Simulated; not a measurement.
# Fe10B4P2, PBE: a self-consistent calculation at fixed positions

Program: an electronic-structure code (development build), plane waves with its own PAW datasets. The cell is a crystal's, with a point defect. It was generated, and needn't be a real material.

## Input

Lengths are in Å, energies in eV and positions fractional. Keys for the starting density, mixing and convergence are left out.

```yaml
crystal:
  lattice:
    - [-0.008596, 5.359578, -0.001012]
    - [5.380815, -0.008596, 0.002716]
    - [2.68355, 2.676444, -5.090645]
  atoms:
    - { symbol: Fe, position: [0.857296, 0.374472, 0.009338] }
    - { symbol: B, position: [0.368358, 0.126364, 0.996032] }
    - { symbol: B, position: [0.13307, 0.627678, 0.007561] }
    - { symbol: B, position: [0.613765, 0.862828, 0.004059] }
    - { symbol: P, position: [0.251042, 0.253759, 0.497757] }
    - { symbol: P, position: [0.7422, 0.749685, 0.501244] }
    - { symbol: Fe, position: [0.008963, 0.000349, 0.00589] }
    - { symbol: Fe, position: [0.489747, 0.499787, 0.999362] }
    - { symbol: Fe, position: [0.8028, 0.291505, 0.726789] }
    - { symbol: Fe, position: [0.308575, 0.466804, 0.725432] }
    - { symbol: Fe, position: [0.466838, 0.973038, 0.718733] }
    - { symbol: B, position: [0.97433, 0.811427, 0.709525] }
    - { symbol: Fe, position: [0.712719, 0.530767, 0.273499] }
    - { symbol: Fe, position: [0.186389, 0.684603, 0.278202] }
    - { symbol: Fe, position: [0.034824, 0.19433, 0.271187] }
    - { symbol: Fe, position: [0.522371, 0.021848, 0.279093] }
kpoints:
  mp_grid: { grid: [4, 4, 4], shift: [0.0, 0.0, 0.0] }
magnetization:
  spin_polarized: false
scf:
  occupations: { method: fermi_dirac }
  lower_state_search: "off"
hamiltonian:
  pseudopotentials: { kind: paw }
  xc: pbe
basis:
  ecutwfc: 420
```

## Result

- Free energy: -46938.2071 eV per cell, -2933.6379 eV per atom (its zero depends on the PAW datasets)
- Energy extrapolated to zero smearing: -46937.8511 eV per cell
- Valence electrons: 182
- k-points at the start of the run: 36
- Spin: not polarised

Electrons near each atom are the smooth valence density's integral over a sphere (radii in Å: Fe 1.40, B 1.15, P 1.39). The spheres may overlap, only waves up to 11 Å⁻¹ are summed, and the values aren't ionic charges.

| Atom | Electrons |
|---|---|
| Fe 1 | 17.84 |
| B 2 | 3.43 |
| B 3 | 3.47 |
| B 4 | 3.22 |
| P 5 | 5.44 |
| P 6 | 5.47 |
| Fe 7 | 16.91 |
| Fe 8 | 17.01 |
| Fe 9 | 16.54 |
| Fe 10 | 16.58 |
| Fe 11 | 16.54 |
| B 12 | 2.55 |
| Fe 13 | 16.73 |
| Fe 14 | 16.61 |
| Fe 15 | 16.68 |
| Fe 16 | 16.62 |

Long-wave Fourier components of the smooth valence density, as its integral over the cell times exp(-iG·r), in electrons:

| h k l | d, Å | Re | Im |
|---|---|---|---|
| 0 0 1 | 5.091 | 25.7 | -13.2 |
| 0 1 0 | 4.759 | -11.8 | -19.7 |
| 0 1 1 | 4.755 | 3.13 | -9.30 |
| 1 0 1 | 4.744 | 12.1 | -6.75 |
| 1 0 0 | 4.742 | -3.15 | 4.61 |
| 1 -1 0 | 3.803 | -14.9 | 7.98 |
| 1 1 1 | 3.791 | 13.7 | -8.24 |
| 1 -1 1 | 3.049 | 2.56 | -5.91 |
| 1 -1 -1 | 3.046 | 21.5 | 1.44 |
| 1 1 0 | 3.042 | 17.8 | -19.8 |
| 1 1 2 | 3.040 | 19.5 | -1.77 |
| 0 1 -1 | 2.872 | -17.3 | -4.34 |
| 0 1 2 | 2.869 | -7.87 | 2.85 |
| 1 0 2 | 2.868 | 14.1 | 9.79 |

This state isn't known to be the ground state.
